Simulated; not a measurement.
# B4Mo4Co4, a composed functional: a self-consistent calculation at fixed positions

Program: an electronic-structure code (development build), plane waves with its own PAW datasets. The cell is strained, with displaced atoms. It was generated, and needn't be a real material.

## Input

Lengths are in Å, energies in eV and positions fractional. Keys for the starting density, mixing and convergence are left out.

```yaml
crystal:
  lattice:
    - [5.831814, -0.035267, 0.090226]
    - [-0.019881, 3.346966, -0.039529]
    - [0.104025, -0.080846, 6.814208]
  atoms:
    - { symbol: B, position: [0.772288, 0.258287, 0.586544] }
    - { symbol: B, position: [0.724938, 0.757613, 0.090817] }
    - { symbol: B, position: [0.271116, 0.248901, 0.907231] }
    - { symbol: B, position: [0.228365, 0.751218, 0.410423] }
    - { symbol: Mo, position: [0.024277, 0.261641, 0.176146] }
    - { symbol: Mo, position: [0.476421, 0.742016, 0.674561] }
    - { symbol: Mo, position: [0.518111, 0.254075, 0.32263] }
    - { symbol: Mo, position: [0.978835, 0.739717, 0.826131] }
    - { symbol: Co, position: [0.153993, 0.245617, 0.567445] }
    - { symbol: Co, position: [0.356555, 0.751586, 0.06074] }
    - { symbol: Co, position: [0.648709, 0.259446, 0.930031] }
    - { symbol: Co, position: [0.850658, 0.747754, 0.439233] }
kpoints:
  mp_grid: { grid: [3, 5, 3], shift: [0.5, 0.0, 0.0] }
magnetization:
  spin_polarized: false
scf:
  occupations: { method: fermi_dirac }
  lower_state_search: "off"
hamiltonian:
  pseudopotentials: { kind: paw }
  xc: { exchange: r2scan, correlation: pbesol }
basis:
  ecutwfc: 500
```

## Result

- Free energy: -41073.0402 eV per cell, -3422.7534 eV per atom (its zero depends on the PAW datasets)
- Energy extrapolated to zero smearing: -41072.9376 eV per cell
- Valence electrons: 136
- k-points at the start of the run: 23
- Spin: not polarised

Electrons near each atom are the smooth valence density's integral over a sphere (radii in Å: B 1.15, Mo 1.40, Co 1.39). The spheres may overlap, only waves up to 11 Å⁻¹ are summed, and the values aren't ionic charges.

| Atom | Electrons |
|---|---|
| B 1 | 3.03 |
| B 2 | 2.98 |
| B 3 | 3.02 |
| B 4 | 3.02 |
| Mo 5 | 12.67 |
| Mo 6 | 12.73 |
| Mo 7 | 12.70 |
| Mo 8 | 12.71 |
| Co 9 | 17.41 |
| Co 10 | 17.39 |
| Co 11 | 17.37 |
| Co 12 | 17.41 |

Long-wave Fourier components of the smooth valence density, as the integral over the cell of the density times exp(-iG·r), in electrons:

| h k l | d, Å | Re | Im |
|---|---|---|---|
| 0 0 1 | 6.810 | -0.04 | 1.27 |
| 1 0 0 | 5.830 | -0.95 | -0.59 |
| 1 0 1 | 4.497 | -14.4 | 0.11 |
| 1 0 -1 | 4.363 | -14.3 | 0.14 |
| 0 0 2 | 3.405 | 19.3 | 0.29 |
| 0 1 0 | 3.346 | -2.30 | 0.03 |
| 0 1 -1 | 3.031 | 3.72 | 0.45 |
| 1 0 2 | 2.980 | -28.0 | -0.15 |
| 0 1 1 | 2.976 | -5.09 | -0.24 |
| 1 -1 0 | 2.917 | 0.70 | -1.09 |
| 2 0 0 | 2.915 | 8.75 | 0.62 |
| 1 0 -2 | 2.902 | 27.4 | 0.38 |
| 1 1 0 | 2.888 | -0.72 | -1.11 |
| 1 -1 1 | 2.716 | -29.5 | 0.64 |

This state isn't known to be the ground state. Spin polarisation was switched off, and a magnetic state may lie much lower.
